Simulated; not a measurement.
# PaNa3F8, r2SCAN: a self-consistent calculation at fixed positions

Program: an electronic-structure code (development build), plane waves with its own PAW datasets. The cell is disordered. It was generated, and needn't be a real material.

## Input

Lengths are in Å, energies in eV and positions fractional. Keys for the starting density, mixing and convergence are left out.

```yaml
crystal:
  lattice:
    - [4.959901, 0.18859, 0.431756]
    - [-0.800583, 6.188079, 0.942086]
    - [0.411977, -1.465284, 5.462358]
  atoms:
    - { symbol: Pa, position: [0.058072, 0.376786, 0.554235] }
    - { symbol: Na, position: [0.534452, 0.706112, 0.799968] }
    - { symbol: Na, position: [0.375066, 0.186937, 0.981929] }
    - { symbol: Na, position: [0.825128, 0.931094, 0.231405] }
    - { symbol: F, position: [0.028933, 0.793853, 0.540793] }
    - { symbol: F, position: [0.41588, 0.72519, 0.383453] }
    - { symbol: F, position: [0.378564, 0.979466, 0.590032] }
    - { symbol: F, position: [0.054159, 0.774842, 0.834316] }
    - { symbol: F, position: [0.690851, 0.494288, 0.079034] }
    - { symbol: F, position: [0.009114, 0.427702, 0.104861] }
    - { symbol: F, position: [0.868522, 0.194531, 0.947966] }
    - { symbol: F, position: [0.848499, 0.002275, 0.686964] }
kpoints:
  mp_grid: { grid: [4, 3, 3], shift: [0.5, 0.5, 0.5] }
magnetization:
  spin_polarized: false
scf:
  occupations: { method: fermi_dirac, width: 0.0492 }
  lower_state_search: "off"
hamiltonian:
  pseudopotentials: { kind: paw }
  xc: r2scan
basis:
  ecutwfc: 500
```

## Result

- Free energy: -24591.2444 eV per cell, -2049.2704 eV per atom (its zero depends on the PAW datasets)
- Energy extrapolated to zero smearing: -24591.1868 eV per cell
- Valence electrons: 96
- k-points at the start of the run: 18
- Spin: not polarised

Electrons near each atom are the smooth valence density's integral over a sphere (radii in Å: Pa 1.40, Na 1.40, F 0.96). The spheres may overlap, only waves up to 11 Å⁻¹ are summed, and the values aren't ionic charges.

| Atom | Electrons |
|---|---|
| Pa 1 | 9.37 |
| Na 2 | 8.26 |
| Na 3 | 8.26 |
| Na 4 | 8.22 |
| F 5 | 6.68 |
| F 6 | 6.63 |
| F 7 | 6.65 |
| F 8 | 6.71 |
| F 9 | 6.68 |
| F 10 | 6.69 |
| F 11 | 6.71 |
| F 12 | 6.66 |

Long-wave Fourier components of the smooth valence density, as its integral over the cell times exp(-iG·r), in electrons:

| h k l | d, Å | Re | Im |
|---|---|---|---|
| 0 1 0 | 6.254 | 6.02 | 8.22 |
| 0 0 1 | 5.576 | 4.05 | 11.1 |
| 1 0 0 | 4.920 | 12.4 | 4.68 |
| 0 1 -1 | 4.408 | -4.18 | -23.6 |
| 1 -1 0 | 3.985 | -1.24 | 7.95 |
| 1 0 1 | 3.972 | 2.58 | 12.4 |
| 0 1 1 | 3.953 | -12.3 | -7.00 |
| 1 1 0 | 3.759 | -0.31 | -3.79 |
| 1 -1 1 | 3.562 | 7.70 | -7.76 |
| 1 0 -1 | 3.459 | -6.69 | 9.98 |
| 1 1 1 | 3.176 | -0.23 | 1.10 |
| 0 2 0 | 3.127 | -5.76 | 6.99 |
| 1 1 -1 | 3.061 | -0.99 | -5.37 |
| 1 -1 -1 | 2.995 | 1.99 | -5.68 |

This state isn't known to be the ground state.
